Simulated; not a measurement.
# Cu4CdYb, PBE: a self-consistent calculation at fixed positions

Program: an electronic-structure code (development build), plane waves with its own PAW datasets. The cell is disordered. It was generated, and needn't be a real material.

## Input

Lengths are in Å, energies in eV and positions fractional. Keys for the starting density, mixing and convergence are left out.

```yaml
crystal:
  lattice:
    - [4.892927, -0.416274, -1.104583]
    - [0.408087, 4.704135, -0.203472]
    - [0.050871, 0.152929, 4.084338]
  atoms:
    - { symbol: Cu, position: [0.016857, 0.973917, 0.912816] }
    - { symbol: Cu, position: [0.441664, 0.339681, 0.563959] }
    - { symbol: Cu, position: [0.937844, 0.301354, 0.460619] }
    - { symbol: Cu, position: [0.218115, 0.8238, 0.475064] }
    - { symbol: Cd, position: [0.208448, 0.493328, 0.005302] }
    - { symbol: Yb, position: [0.551063, 0.974365, 0.084447] }
kpoints:
  mp_grid: { grid: [4, 4, 5], shift: [0.0, 0.5, 0.0] }
magnetization:
  spin_polarized: false
scf:
  occupations: { method: fermi_dirac }
  lower_state_search: "off"
hamiltonian:
  pseudopotentials: { kind: paw }
  xc: pbe
basis:
  ecutwfc: 420
```

## Result

- Free energy: -48548.1428 eV per cell, -8091.3571 eV per atom (its zero depends on the PAW datasets)
- Energy extrapolated to zero smearing: -48548.0659 eV per cell
- Valence electrons: 120
- k-points at the start of the run: 40
- Spin: not polarised

Electrons near each atom are the smooth valence density's integral over a sphere (radii in Å: Cu 1.40, Cd 1.40, Yb 1.40). The spheres may overlap, only waves up to 11 Å⁻¹ are summed, and the values aren't ionic charges.

| Atom | Electrons |
|---|---|
| Cu 1 | 18.86 |
| Cu 2 | 18.78 |
| Cu 3 | 18.62 |
| Cu 4 | 18.86 |
| Cd 5 | 19.29 |
| Yb 6 | 22.32 |

Long-wave Fourier components of the smooth valence density, as its integral over the cell times exp(-iG·r), in electrons:

| h k l | d, Å | Re | Im |
|---|---|---|---|
| 1 0 0 | 4.920 | 5.24 | -28.1 |
| 0 1 0 | 4.726 | 13.0 | -9.95 |
| 0 0 1 | 3.996 | -0.75 | -1.82 |
| 1 0 -1 | 3.481 | -5.67 | -3.23 |
| 1 1 0 | 3.426 | 12.6 | 13.3 |
| 1 -1 0 | 3.391 | -13.8 | 11.1 |
| 0 1 -1 | 3.055 | 14.6 | 19.0 |
| 0 1 1 | 3.048 | 21.7 | 12.5 |
| 1 0 1 | 2.825 | 3.09 | 9.69 |
| 1 1 -1 | 2.815 | -14.0 | 5.61 |
| 1 -1 -1 | 2.790 | -4.33 | -1.12 |
| 2 0 0 | 2.460 | 21.3 | -4.13 |
| 1 1 1 | 2.429 | -27.5 | 30.3 |
| 1 -1 1 | 2.420 | 15.8 | 39.9 |

This state isn't known to be the ground state.
